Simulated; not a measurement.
# PRb2SrF6, PBE: a self-consistent calculation at fixed positions

Program: an electronic-structure code (development build), plane waves with its own PAW datasets. The cell is a known structure type with other elements put in, then strained and with its atoms displaced. It was generated, and needn't be a real material.

## Input

Lengths are in Å, energies in eV and positions fractional. Keys for the starting density, mixing and convergence are left out.

```yaml
crystal:
  lattice:
    - [0.01037, 4.632684, 4.616231]
    - [4.555429, 0.052868, 4.573733]
    - [4.59109, 4.625848, 0.017207]
  atoms:
    - { symbol: P, position: [0.960233, 0.971577, 0.0338] }
    - { symbol: Rb, position: [0.282727, 0.242125, 0.237646] }
    - { symbol: Rb, position: [0.79116, 0.716025, 0.714201] }
    - { symbol: Sr, position: [0.508441, 0.50575, 0.465958] }
    - { symbol: F, position: [0.750549, 0.299918, 0.249383] }
    - { symbol: F, position: [0.226345, 0.762672, 0.266963] }
    - { symbol: F, position: [0.234765, 0.743372, 0.77412] }
    - { symbol: F, position: [0.78579, 0.259604, 0.724537] }
    - { symbol: F, position: [0.218642, 0.265725, 0.79176] }
    - { symbol: F, position: [0.760284, 0.772549, 0.296781] }
kpoints:
  mp_grid: { grid: [4, 4, 4], shift: [0.5, 0.0, 0.5] }
magnetization:
  spin_polarized: false
scf:
  occupations: { method: fermi_dirac }
  lower_state_search: "off"
hamiltonian:
  pseudopotentials: { kind: paw }
  xc: pbe
basis:
  ecutwfc: 420
```

## Result

- Free energy: -15691.4206 eV per cell, -1569.1421 eV per atom (its zero depends on the PAW datasets)
- Energy extrapolated to zero smearing: -15691.3205 eV per cell
- Valence electrons: 75
- k-points at the start of the run: 32
- Spin: not polarised

Electrons near each atom are the smooth valence density's integral over a sphere (radii in Å: P 1.39, Rb 1.40, Sr 1.40, F 0.96). The spheres may overlap, only waves up to 11 Å⁻¹ are summed, and the values aren't ionic charges.

| Atom | Electrons |
|---|---|
| P 1 | 4.01 |
| Rb 2 | 7.44 |
| Rb 3 | 7.46 |
| Sr 4 | 8.46 |
| F 5 | 6.76 |
| F 6 | 6.68 |
| F 7 | 6.64 |
| F 8 | 6.65 |
| F 9 | 6.65 |
| F 10 | 6.71 |

Long-wave Fourier components of the smooth valence density, as its integral over the cell times exp(-iG·r), in electrons:

| h k l | d, Å | Re | Im |
|---|---|---|---|
| 1 1 1 | 5.326 | -1.69 | -0.74 |
| 1 0 0 | 5.310 | 1.08 | 1.02 |
| 0 0 1 | 5.300 | -5.81 | -2.24 |
| 0 1 0 | 5.245 | -7.11 | 0.79 |
| 1 0 1 | 4.602 | 9.84 | -0.68 |
| 1 1 0 | 4.586 | 9.77 | -0.01 |
| 0 1 1 | 4.568 | 9.92 | -5.22 |
| 2 1 1 | 3.270 | 5.30 | 2.43 |
| 1 1 2 | 3.259 | 2.19 | 0.37 |
| 1 0 -1 | 3.245 | 3.91 | -9.88 |
| 0 1 -1 | 3.228 | 4.30 | -2.19 |
| 1 2 1 | 3.227 | 6.40 | 9.12 |
| 1 -1 0 | 3.226 | 4.02 | -3.45 |
| 2 1 2 | 2.789 | -3.78 | -2.24 |

This state isn't known to be the ground state.
